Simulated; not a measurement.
# Cu4S8Y4, PBE: a self-consistent calculation at fixed positions

Program: an electronic-structure code (development build), plane waves with its own PAW datasets. The cell is disordered. It was generated, and needn't be a real material.

## Input

Lengths are in Å, energies in eV and positions fractional. Keys for the starting density, mixing and convergence are left out.

```yaml
crystal:
  lattice:
    - [6.589771, 0.965263, -1.175758]
    - [0.523381, 7.37934, -0.275756]
    - [0.832683, 0.461866, 7.558162]
  atoms:
    - { symbol: Cu, position: [0.268144, 0.586229, 0.272103] }
    - { symbol: Cu, position: [0.244604, 0.109166, 0.085844] }
    - { symbol: Cu, position: [0.996798, 0.42084, 0.903419] }
    - { symbol: Cu, position: [0.575986, 0.387429, 0.674382] }
    - { symbol: S, position: [0.503527, 0.09408, 0.517684] }
    - { symbol: S, position: [0.531621, 0.740474, 0.528091] }
    - { symbol: S, position: [0.782673, 0.883283, 0.681531] }
    - { symbol: S, position: [0.019811, 0.324293, 0.297206] }
    - { symbol: "Y", position: [0.785145, 0.699072, 0.220016] }
    - { symbol: "Y", position: [0.781938, 0.115728, 0.997491] }
    - { symbol: "Y", position: [0.183261, 0.756764, 0.885687] }
    - { symbol: "Y", position: [0.102608, 0.951496, 0.453726] }
    - { symbol: S, position: [0.496638, 0.270177, 0.253841] }
    - { symbol: S, position: [0.443152, 0.008279, 0.808071] }
    - { symbol: S, position: [0.1948, 0.367836, 0.61362] }
    - { symbol: S, position: [0.629503, 0.673483, 0.848741] }
kpoints:
  mp_grid: { grid: [3, 3, 3], shift: [0.0, 0.0, 0.5] }
magnetization:
  spin_polarized: false
scf:
  occupations: { method: fermi_dirac }
  lower_state_search: "off"
hamiltonian:
  pseudopotentials: { kind: paw }
  xc: pbe
basis:
  ecutwfc: 420
```

## Result

- Free energy: -49111.7381 eV per cell, -3069.4836 eV per atom (its zero depends on the PAW datasets)
- Energy extrapolated to zero smearing: -49111.5556 eV per cell
- Valence electrons: 168
- k-points at the start of the run: 14
- Spin: not polarised

Electrons near each atom are the smooth valence density's integral over a sphere (radii in Å: Cu 1.40, S 1.32, Y 1.40). The spheres may overlap, only waves up to 11 Å⁻¹ are summed, and the values aren't ionic charges.

| Atom | Electrons |
|---|---|
| Cu 1 | 18.17 |
| Cu 2 | 18.22 |
| Cu 3 | 18.15 |
| Cu 4 | 18.11 |
| S 5 | 5.26 |
| S 6 | 5.30 |
| S 7 | 5.40 |
| S 8 | 5.18 |
| Y 9 | 8.69 |
| Y 10 | 8.75 |
| Y 11 | 8.76 |
| Y 12 | 8.71 |
| S 13 | 5.23 |
| S 14 | 5.33 |
| S 15 | 5.06 |
| S 16 | 5.27 |

Long-wave Fourier components of the smooth valence density, as its integral over the cell times exp(-iG·r), in electrons:

| h k l | d, Å | Re | Im |
|---|---|---|---|
| 0 0 1 | 7.598 | 15.6 | 2.14 |
| 0 1 0 | 7.218 | -13.7 | -11.3 |
| 1 0 0 | 6.587 | -0.16 | -20.6 |
| 1 1 0 | 5.505 | -3.32 | -1.39 |
| 0 1 1 | 5.354 | 12.3 | -14.9 |
| 1 0 -1 | 5.147 | 48.1 | 3.89 |
| 0 1 -1 | 5.120 | -4.26 | -4.08 |
| 1 0 1 | 4.822 | -2.47 | -14.5 |
| 1 1 -1 | 4.503 | -25.9 | -18.8 |
| 1 1 1 | 4.415 | -14.5 | -12.6 |
| 1 -1 0 | 4.407 | -1.91 | -4.73 |
| 1 -1 -1 | 3.936 | -24.0 | 10.8 |
| 0 0 2 | 3.799 | -10.1 | -0.19 |
| 1 -1 1 | 3.699 | -3.57 | -5.25 |

This state isn't known to be the ground state.
